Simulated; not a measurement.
# Pb2Ag2Br2S2, r2SCAN: a self-consistent calculation at fixed positions

Program: an electronic-structure code (development build), plane waves with its own PAW datasets. The cell is a known structure type with other elements put in, then strained and with its atoms displaced. It was generated, and needn't be a real material.

## Input

Lengths are in Å, energies in eV and positions fractional. Keys for the starting density, mixing and convergence are left out.

```yaml
crystal:
  lattice:
    - [4.080211, 0.02327, 0.038826]
    - [0.02327, 4.099272, -0.010392]
    - [0.107964, -0.028896, 11.225586]
  atoms:
    - { symbol: Pb, position: [0.260777, 0.244844, 0.896183] }
    - { symbol: Pb, position: [0.757727, 0.746498, 0.110563] }
    - { symbol: Ag, position: [0.240641, 0.22881, 0.349253] }
    - { symbol: Ag, position: [0.759251, 0.749223, 0.65699] }
    - { symbol: Br, position: [0.240424, 0.229823, 0.593514] }
    - { symbol: Br, position: [0.744429, 0.754442, 0.406127] }
    - { symbol: S, position: [0.735708, 0.241162, 0.003558] }
    - { symbol: S, position: [0.2615, 0.73589, 0.000468] }
kpoints:
  mp_grid: { grid: [5, 5, 2], shift: [0.0, 0.0, 0.5] }
magnetization:
  spin_polarized: false
scf:
  occupations: { method: fermi_dirac }
  lower_state_search: "off"
hamiltonian:
  pseudopotentials: { kind: paw }
  xc: r2scan
basis:
  ecutwfc: 500
```

## Result

- Free energy: -46442.6661 eV per cell, -5805.3333 eV per atom (its zero depends on the PAW datasets)
- Energy extrapolated to zero smearing: -46442.6478 eV per cell
- Valence electrons: 92
- k-points at the start of the run: 25
- Spin: not polarised

Electrons near each atom are the smooth valence density's integral over a sphere (radii in Å: Pb 1.40, Ag 1.40, Br 1.40, S 1.32). The spheres may overlap, only waves up to 11 Å⁻¹ are summed, and the values aren't ionic charges.

| Atom | Electrons |
|---|---|
| Pb 1 | 12.53 |
| Pb 2 | 12.49 |
| Ag 3 | 17.83 |
| Ag 4 | 17.81 |
| Br 5 | 6.10 |
| Br 6 | 6.09 |
| S 7 | 6.01 |
| S 8 | 6.00 |

Long-wave Fourier components of the smooth valence density, as its integral over the cell times exp(-iG·r), in electrons:

| h k l | d, Å | Re | Im |
|---|---|---|---|
| 0 0 1 | 11.224 | 0.18 | -0.18 |
| 0 0 2 | 5.612 | 7.00 | 0.02 |
| 0 1 0 | 4.099 | 2.59 | 0.16 |
| 1 0 0 | 4.079 | 1.06 | 0.01 |
| 1 0 1 | 3.858 | -9.46 | -0.20 |
| 0 1 -1 | 3.857 | 6.06 | 1.21 |
| 0 1 1 | 3.844 | -9.39 | -0.96 |
| 1 0 -1 | 3.811 | 5.87 | 0.64 |
| 0 0 3 | 3.741 | 28.8 | -1.41 |
| 1 0 2 | 3.330 | 34.2 | -2.87 |
| 0 1 -2 | 3.318 | -35.4 | -3.62 |
| 0 1 2 | 3.302 | 34.4 | 0.19 |
| 1 0 -2 | 3.270 | -36.0 | -0.51 |
| 1 1 0 | 2.908 | -39.3 | -1.36 |

This state isn't known to be the ground state.
